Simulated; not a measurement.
# K10, a composed functional: a self-consistent calculation at fixed positions

Program: an electronic-structure code (development build), plane waves with its own PAW datasets. The cell is a slab in vacuum. It was generated, and needn't be a real material.

## Input

Lengths are in Å, energies in eV and positions fractional. Keys for the starting density, mixing and convergence are left out.

```yaml
crystal:
  lattice:
    - [7.502426, 0.0, 0.0]
    - [0.056177, 11.226244, 0.0]
    - [0.0, 0.0, 15.822869]
  atoms:
    - { symbol: K, position: [0.742955, 0.23367, 0.394089] }
    - { symbol: K, position: [0.257096, 0.252469, 0.109695] }
    - { symbol: K, position: [0.775666, 0.744008, 0.415235] }
    - { symbol: K, position: [0.231183, 0.745096, 0.15483] }
    - { symbol: K, position: [0.227484, 0.253306, 0.404669] }
    - { symbol: K, position: [0.729783, 0.255488, 0.139225] }
    - { symbol: K, position: [0.24879, 0.748458, 0.418789] }
    - { symbol: K, position: [0.765224, 0.746745, 0.132663] }
    - { symbol: K, position: [0.03327, 0.052249, 0.274634] }
    - { symbol: K, position: [0.436858, 0.517249, 0.290086] }
kpoints:
  mp_grid: { grid: [3, 2, 1], shift: [0.0, 0.5, 0.0] }
magnetization:
  spin_polarized: false
scf:
  occupations: { method: fermi_dirac }
  lower_state_search: "off"
hamiltonian:
  pseudopotentials: { kind: paw }
  xc: { exchange: pbe, correlation: none }
basis:
  ecutwfc: 420
```

## Result

- Free energy: -15170.2951 eV per cell, -1517.0295 eV per atom (its zero depends on the PAW datasets)
- Energy extrapolated to zero smearing: -15170.1403 eV per cell
- Valence electrons: 90
- k-points at the start of the run: 3
- Spin: not polarised

Electrons near each atom are the smooth valence density's integral over a sphere (radii in Å: K 1.40). The spheres may overlap, only waves up to 11 Å⁻¹ are summed, and the values aren't ionic charges.

| Atom | Electrons |
|---|---|
| K 1 | 7.81 |
| K 2 | 7.80 |
| K 3 | 7.80 |
| K 4 | 7.81 |
| K 5 | 7.81 |
| K 6 | 7.81 |
| K 7 | 7.81 |
| K 8 | 7.80 |
| K 9 | 7.82 |
| K 10 | 7.82 |

Long-wave Fourier components of the smooth valence density, as its integral over the cell times exp(-iG·r), in electrons:

| h k l | d, Å | Re | Im |
|---|---|---|---|
| 0 0 1 | 15.823 | -9.61 | -61.9 |
| 0 1 0 | 11.226 | -0.97 | -1.76 |
| 0 1 1 | 9.156 | -1.79 | -1.67 |
| 0 1 -1 | 9.156 | 2.02 | -2.94 |
| 0 0 2 | 7.911 | -5.57 | 4.23 |
| 1 0 0 | 7.502 | 2.85 | -4.72 |
| 1 0 1 | 6.779 | -4.57 | -0.74 |
| 1 0 -1 | 6.779 | 2.55 | 3.13 |
| 0 1 2 | 6.467 | 1.14 | 0.69 |
| 0 1 -2 | 6.467 | -1.43 | 1.50 |
| 1 1 0 | 6.252 | 13.6 | 2.34 |
| 1 -1 0 | 6.223 | 13.8 | 1.76 |
| 1 1 1 | 5.815 | -3.20 | -13.9 |
| 1 1 -1 | 5.815 | -5.40 | 15.5 |

This state isn't known to be the ground state.
